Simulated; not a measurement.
# EuSi2Al2, r2SCAN: a self-consistent calculation at fixed positions

Program: an electronic-structure code (development build), plane waves with its own PAW datasets. The cell is a known structure type with other elements put in, then strained and with its atoms displaced. It was generated, and needn't be a real material.

## Input

Lengths are in Å, energies in eV and positions fractional. Keys for the starting density, mixing and convergence are left out.

```yaml
crystal:
  lattice:
    - [2.255681, 3.814214, -0.045283]
    - [-2.021227, 3.678852, -0.029649]
    - [-0.027157, -0.075148, 7.046256]
  atoms:
    - { symbol: Eu, position: [0.045528, 0.014108, 0.014951] }
    - { symbol: Si, position: [0.362856, 0.342527, 0.296552] }
    - { symbol: Si, position: [0.660475, 0.710126, 0.737005] }
    - { symbol: Al, position: [0.311073, 0.355416, 0.640147] }
    - { symbol: Al, position: [0.677956, 0.669577, 0.366102] }
kpoints:
  mp_grid: { grid: [5, 5, 3], shift: [0.5, 0.0, 0.5] }
magnetization:
  spin_polarized: true
scf:
  occupations: { method: fermi_dirac, width: 0.0579 }
hamiltonian:
  pseudopotentials: { kind: paw }
  xc: r2scan
basis:
  ecutwfc: 500
```

## Result

- Free energy: -11140.7813 eV per cell, -2228.1563 eV per atom (its zero depends on the PAW datasets)
- Energy extrapolated to zero smearing: -11140.7686 eV per cell
- Valence electrons: 31
- k-points at the start of the run: 38
- Spin: collinear
- Total spin moment of the cell: about 6.9 μB

Electrons near each atom are the smooth valence density's integral over a sphere (radii in Å: Eu 1.40, Si 1.40, Al 1.40). The spheres may overlap, only waves up to 11 Å⁻¹ are summed, and the values aren't ionic charges. The spin moments are the program's own, from other spheres that don't overlap.

| Atom | Electrons | Spin moment, μB |
|---|---|---|
| Eu 1 | 14.79 | 6.76 |
| Si 2 | 3.51 | -0.03 |
| Si 3 | 3.40 | -0.03 |
| Al 4 | 2.12 | -0.01 |
| Al 5 | 2.09 | 0.00 |

Long-wave Fourier components of the smooth valence density, as its integral over the cell times exp(-iG·r), in electrons:

| h k l | d, Å | Re | Im |
|---|---|---|---|
| 0 0 1 | 7.045 | 10.8 | -1.21 |
| 1 0 0 | 3.813 | 7.97 | -3.15 |
| 1 1 0 | 3.740 | 7.79 | -3.70 |
| 0 1 0 | 3.612 | 8.78 | -0.68 |
| 0 0 2 | 3.522 | 7.54 | -1.41 |
| 1 0 -1 | 3.377 | 12.6 | -1.98 |
| 1 1 -1 | 3.332 | 9.34 | -2.70 |
| 1 0 1 | 3.331 | 9.23 | -3.54 |
| 1 1 1 | 3.276 | 11.4 | -5.62 |
| 0 1 -1 | 3.220 | 12.6 | -0.08 |
| 0 1 1 | 3.209 | 9.18 | -1.36 |
| 1 0 -2 | 2.609 | 9.19 | -0.70 |
| 1 1 -2 | 2.591 | 9.06 | -1.60 |
| 1 0 2 | 2.567 | 8.19 | -4.13 |

This state isn't known to be the ground state.
